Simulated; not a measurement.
# BaCeO3, PBE: a self-consistent calculation at fixed positions

Program: an electronic-structure code (development build), plane waves with its own PAW datasets. The cell is strained, with displaced atoms. It was generated, and needn't be a real material.

## Input

Lengths are in Å, energies in eV and positions fractional. Keys for the starting density, mixing and convergence are left out.

```yaml
crystal:
  lattice:
    - [4.380374, -0.003534, 0.118964]
    - [-0.003534, 4.374379, -0.032217]
    - [0.118964, -0.032217, 4.28602]
  atoms:
    - { symbol: Ba, position: [0.998617, 0.997453, 0.9772] }
    - { symbol: Ce, position: [0.498965, 0.499506, 0.472702] }
    - { symbol: O, position: [0.448596, 0.500712, 0.997062] }
    - { symbol: O, position: [0.023607, 0.486866, 0.498222] }
    - { symbol: O, position: [0.460332, 0.016031, 0.484323] }
kpoints:
  mp_grid: { grid: [4, 4, 4], shift: [0.5, 0.0, 0.5] }
magnetization:
  spin_polarized: false
scf:
  occupations: { method: fermi_dirac, width: 0.1027 }
  lower_state_search: "off"
hamiltonian:
  pseudopotentials: { kind: paw }
  xc: pbe
basis:
  ecutwfc: 420
```

## Result

- Free energy: -14235.0780 eV per cell, -2847.0156 eV per atom (its zero depends on the PAW datasets)
- Energy extrapolated to zero smearing: -14235.0780 eV per cell
- Valence electrons: 40
- k-points at the start of the run: 32
- Spin: not polarised

Electrons near each atom are the smooth valence density's integral over a sphere (radii in Å: Ba 1.40, Ce 1.40, O 0.95). The spheres may overlap, only waves up to 11 Å⁻¹ are summed, and the values aren't ionic charges.

| Atom | Electrons |
|---|---|
| Ba 1 | 7.33 |
| Ce 2 | 9.92 |
| O 3 | 5.72 |
| O 4 | 5.70 |
| O 5 | 5.69 |

Long-wave Fourier components of the smooth valence density, as the integral over the cell of the density times exp(-iG·r), in electrons:

| h k l | d, Å | Re | Im |
|---|---|---|---|
| 1 0 0 | 4.375 | -6.67 | -3.87 |
| 0 1 0 | 4.374 | -7.06 | -0.90 |
| 0 0 1 | 4.281 | -6.95 | -0.92 |
| 1 0 1 | 3.147 | 3.92 | 2.11 |
| 1 -1 0 | 3.095 | 3.97 | 0.94 |
| 1 1 0 | 3.092 | 3.63 | 1.19 |
| 0 1 -1 | 3.082 | 3.77 | 0.10 |
| 0 1 1 | 3.037 | 3.49 | 1.75 |
| 1 0 -1 | 2.979 | 3.53 | -1.19 |
| 1 -1 1 | 2.569 | 10.5 | 2.00 |
| 1 1 1 | 2.541 | 10.8 | 1.90 |
| 1 1 -1 | 2.474 | 10.7 | 1.33 |
| 1 -1 -1 | 2.451 | 10.3 | 1.43 |
| 2 0 0 | 2.188 | 12.6 | 2.68 |

This state isn't known to be the ground state. Spin polarisation was switched off, and a magnetic state may lie much lower.
